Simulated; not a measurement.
# Li2Bi2F12, a composed functional: a self-consistent calculation at fixed positions

Program: an electronic-structure code (development build), plane waves with its own PAW datasets. The cell is a slab in vacuum. It was generated, and needn't be a real material.

## Input

Lengths are in Å, energies in eV and positions fractional. Keys for the starting density, mixing and convergence are left out.

```yaml
crystal:
  lattice:
    - [5.773037, 0.0, 0.0]
    - [-2.532687, -4.600099, 0.0]
    - [0.0, 0.0, 25.23137412]
  atoms:
    - { symbol: Li, position: [0.374158, 0.640514, 0.39327311] }
    - { symbol: Li, position: [0.093405, 0.99965, 0.57036474] }
    - { symbol: Bi, position: [0.740106, 0.307785, 0.47926393] }
    - { symbol: Bi, position: [0.44008, 0.676213, 0.65746131] }
    - { symbol: F, position: [0.152169, 0.916409, 0.37417833] }
    - { symbol: F, position: [0.857143, 0.271772, 0.55033679] }
    - { symbol: F, position: [0.960237, 0.727384, 0.48713958] }
    - { symbol: F, position: [0.673792, 0.08194, 0.66311783] }
    - { symbol: F, position: [0.032485, 0.279935, 0.44825881] }
    - { symbol: F, position: [0.734314, 0.637151, 0.62402133] }
    - { symbol: F, position: [0.609774, 0.359817, 0.41185943] }
    - { symbol: F, position: [0.31828, 0.720577, 0.58786899] }
    - { symbol: F, position: [0.506511, 0.914285, 0.47475377] }
    - { symbol: F, position: [0.198968, 0.272049, 0.65384455] }
    - { symbol: F, position: [0.739522, 0.015129, 0.33688217] }
    - { symbol: F, position: [0.438317, 0.355201, 0.51246449] }
kpoints:
  mp_grid: { grid: [4, 4, 1], shift: [0.0, 0.5, 0.0] }
magnetization:
  spin_polarized: false
scf:
  occupations: { method: fermi_dirac }
  lower_state_search: "off"
hamiltonian:
  pseudopotentials: { kind: paw }
  xc: { exchange: { rpw86: 0.3, pbe: 0.7 }, correlation: pbe }
efield:
  axis: 3
  dipole_correction: true
  amplitude: 0.146
basis:
  ecutwfc: 420
```

## Result

- Free energy: -34972.9282 eV per cell, -2185.8080 eV per atom (its zero depends on the PAW datasets)
- Energy extrapolated to zero smearing: -34972.7036 eV per cell
- Valence electrons: 120
- k-points at the start of the run: 8
- Spin: not polarised

Electrons near each atom are the smooth valence density's integral over a sphere (radii in Å: Li 1.40, Bi 1.40, F 0.96). The spheres may overlap, only waves up to 11 Å⁻¹ are summed, and the values aren't ionic charges.

| Atom | Electrons |
|---|---|
| Li 1 | 2.20 |
| Li 2 | 2.24 |
| Bi 3 | 13.80 |
| Bi 4 | 13.47 |
| F 5 | 6.39 |
| F 6 | 6.72 |
| F 7 | 6.72 |
| F 8 | 6.73 |
| F 9 | 6.73 |
| F 10 | 6.70 |
| F 11 | 6.72 |
| F 12 | 6.72 |
| F 13 | 6.78 |
| F 14 | 6.75 |
| F 15 | 6.37 |
| F 16 | 6.68 |

Long-wave Fourier components of the smooth valence density, as the integral over the cell of the density times exp(-iG·r), in electrons:

| h k l | d, Å | Re | Im |
|---|---|---|---|
| 0 0 1 | 25.231 | -94.9 | 14.3 |
| 0 0 2 | 12.616 | 39.3 | -13.1 |
| 0 0 3 | 8.411 | 5.25 | -3.88 |
| 0 0 4 | 6.308 | -12.5 | 21.9 |
| 1 0 0 | 5.057 | -12.6 | 12.9 |
| 0 0 5 | 5.046 | -9.00 | -26.4 |
| 1 0 1 | 4.959 | 12.5 | -21.6 |
| 1 0 -1 | 4.959 | 1.78 | -1.61 |
| 1 -1 0 | 4.720 | -11.9 | 10.7 |
| 1 0 2 | 4.694 | -2.44 | 19.5 |
| 1 0 -2 | 4.694 | 10.2 | -1.14 |
| 1 -1 1 | 4.639 | -1.43 | 1.46 |
| 1 -1 -1 | 4.639 | 25.9 | -6.37 |
| 0 1 0 | 4.600 | -2.10 | -7.53 |

This state isn't known to be the ground state.
